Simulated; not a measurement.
# OHgSr2, a composed functional: a self-consistent calculation at fixed positions

Program: an electronic-structure code (development build), plane waves with its own PAW datasets. The system is an isolated atom, molecule or cluster in a periodic box.

## Input

Lengths are in Å, energies in eV and positions fractional. Keys for the starting density, mixing and convergence are left out.

```yaml
crystal:
  lattice:
    - [13.775319, 0.0, 0.0]
    - [0.0, 13.775319, 0.0]
    - [0.0, 0.0, 13.775319]
  atoms:
    - { symbol: O, position: [0.5, 0.5, 0.5] }
    - { symbol: Hg, position: [0.5, 0.498581043, 0.639391498] }
    - { symbol: Sr, position: [0.36400717, 0.438511875, 0.413913608] }
    - { symbol: Sr, position: [0.637085141, 0.438511875, 0.413913608] }
kpoints:
  mp_grid: { grid: [1, 1, 1], shift: [0.0, 0.0, 0.0] }
magnetization:
  spin_polarized: false
scf:
  occupations: { method: gaussian, width: 0.0847 }
  lower_state_search: "off"
hamiltonian:
  pseudopotentials: { kind: paw }
  xc: { exchange: r2scan, correlation: pbe }
basis:
  ecutwfc: 500
```

## Result

- Free energy: -21500.2493 eV per cell, -5375.0623 eV per atom (its zero depends on the PAW datasets)
- Energy extrapolated to zero smearing: -21500.2429 eV per cell
- Valence electrons: 46
- k-points at the start of the run: 1
- Spin: not polarised

Electrons near each atom are the smooth valence density's integral over a sphere (radii in Å: O 0.95, Hg 1.40, Sr 1.40). The spheres may overlap, only waves up to 11 Å⁻¹ are summed, and the values aren't ionic charges.

| Atom | Electrons |
|---|---|
| O 1 | 5.73 |
| Hg 2 | 18.81 |
| Sr 3 | 7.97 |
| Sr 4 | 7.97 |

Long-wave Fourier components of the smooth valence density, as its integral over the cell times exp(-iG·r), in electrons:

| h k l | d, Å | Re | Im |
|---|---|---|---|
| 0 0 1 | 13.775 | -34.3 | 5.70 |
| 0 1 0 | 13.775 | -43.0 | -7.22 |
| 1 0 0 | 13.775 | -38.3 | 0.05 |
| 0 1 1 | 9.741 | 28.6 | -0.77 |
| 0 1 -1 | 9.741 | 35.5 | 12.2 |
| 1 0 1 | 9.741 | 28.3 | -8.83 |
| 1 0 -1 | 9.741 | 28.2 | 8.75 |
| 1 1 0 | 9.741 | 36.2 | 4.62 |
| 1 -1 0 | 9.741 | 36.2 | -4.71 |
| 1 1 1 | 7.953 | -24.6 | 5.52 |
| 1 1 -1 | 7.953 | -28.8 | -12.8 |
| 1 -1 1 | 7.953 | -28.8 | 12.9 |
| 1 -1 -1 | 7.953 | -24.5 | -5.48 |
| 0 0 2 | 6.888 | 9.67 | -3.61 |

This state isn't known to be the ground state.
